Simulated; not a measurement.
# TeF3K, PBE: a self-consistent calculation at fixed positions

Program: an electronic-structure code (development build), plane waves with its own PAW datasets. The cell is a known structure type with other elements put in, at an estimated volume. It was generated, and needn't be a real material.

## Input

Lengths are in Å, energies in eV and positions fractional. Keys for the starting density, mixing and convergence are left out.

```yaml
crystal:
  lattice:
    - [4.444025, 0.0, 0.0]
    - [0.0, 4.444025, 0.0]
    - [0.0, 0.0, 4.444025]
  atoms:
    - { symbol: Te, position: [0.5, 0.5, 0.5] }
    - { symbol: F, position: [0.5, 0.5, 0.0] }
    - { symbol: F, position: [0.0, 0.5, 0.5] }
    - { symbol: F, position: [0.5, 0.0, 0.5] }
    - { symbol: K, position: [0.0, 0.0, 0.0] }
kpoints:
  mp_grid: { grid: [4, 4, 4], shift: [0.5, 0.5, 0.5] }
magnetization:
  spin_polarized: false
scf:
  occupations: { method: fermi_dirac }
  lower_state_search: "off"
hamiltonian:
  pseudopotentials: { kind: paw }
  xc: pbe
basis:
  ecutwfc: 420
```

## Result

- Free energy: -10942.0523 eV per cell, -2188.4105 eV per atom (its zero depends on the PAW datasets)
- Energy extrapolated to zero smearing: -10941.9826 eV per cell
- Valence electrons: 46
- k-points at the start of the run: 4
- Spin: not polarised

Electrons near each atom are the smooth valence density's integral over a sphere (radii in Å: Te 1.40, F 0.96, K 1.40). The spheres may overlap, only waves up to 11 Å⁻¹ are summed, and the values aren't ionic charges.

| Atom | Electrons |
|---|---|
| Te 1 | 14.09 |
| F 2 | 6.69 |
| F 3 | 6.69 |
| F 4 | 6.69 |
| K 5 | 7.81 |

Long-wave Fourier components of the smooth valence density, as its integral over the cell times exp(-iG·r), in electrons:

| h k l | d, Å | Re | Im |
|---|---|---|---|
| 0 0 1 | 4.444 | -11.8 | 0.00 |
| 0 1 0 | 4.444 | -11.8 | 0.00 |
| 1 0 0 | 4.444 | -11.8 | 0.00 |
| 0 1 1 | 3.142 | 9.32 | 0.00 |
| 0 1 -1 | 3.142 | 9.32 | 0.00 |
| 1 0 1 | 3.142 | 9.32 | 0.00 |
| 1 0 -1 | 3.142 | 9.32 | 0.00 |
| 1 1 0 | 3.142 | 9.32 | 0.00 |
| 1 -1 0 | 3.142 | 9.32 | 0.00 |
| 1 1 1 | 2.566 | 11.1 | 0.00 |
| 1 1 -1 | 2.566 | 11.1 | 0.00 |
| 1 -1 1 | 2.566 | 11.1 | 0.00 |
| 1 -1 -1 | 2.566 | 11.1 | 0.00 |
| 0 0 2 | 2.222 | 23.7 | 0.00 |

This state isn't known to be the ground state.
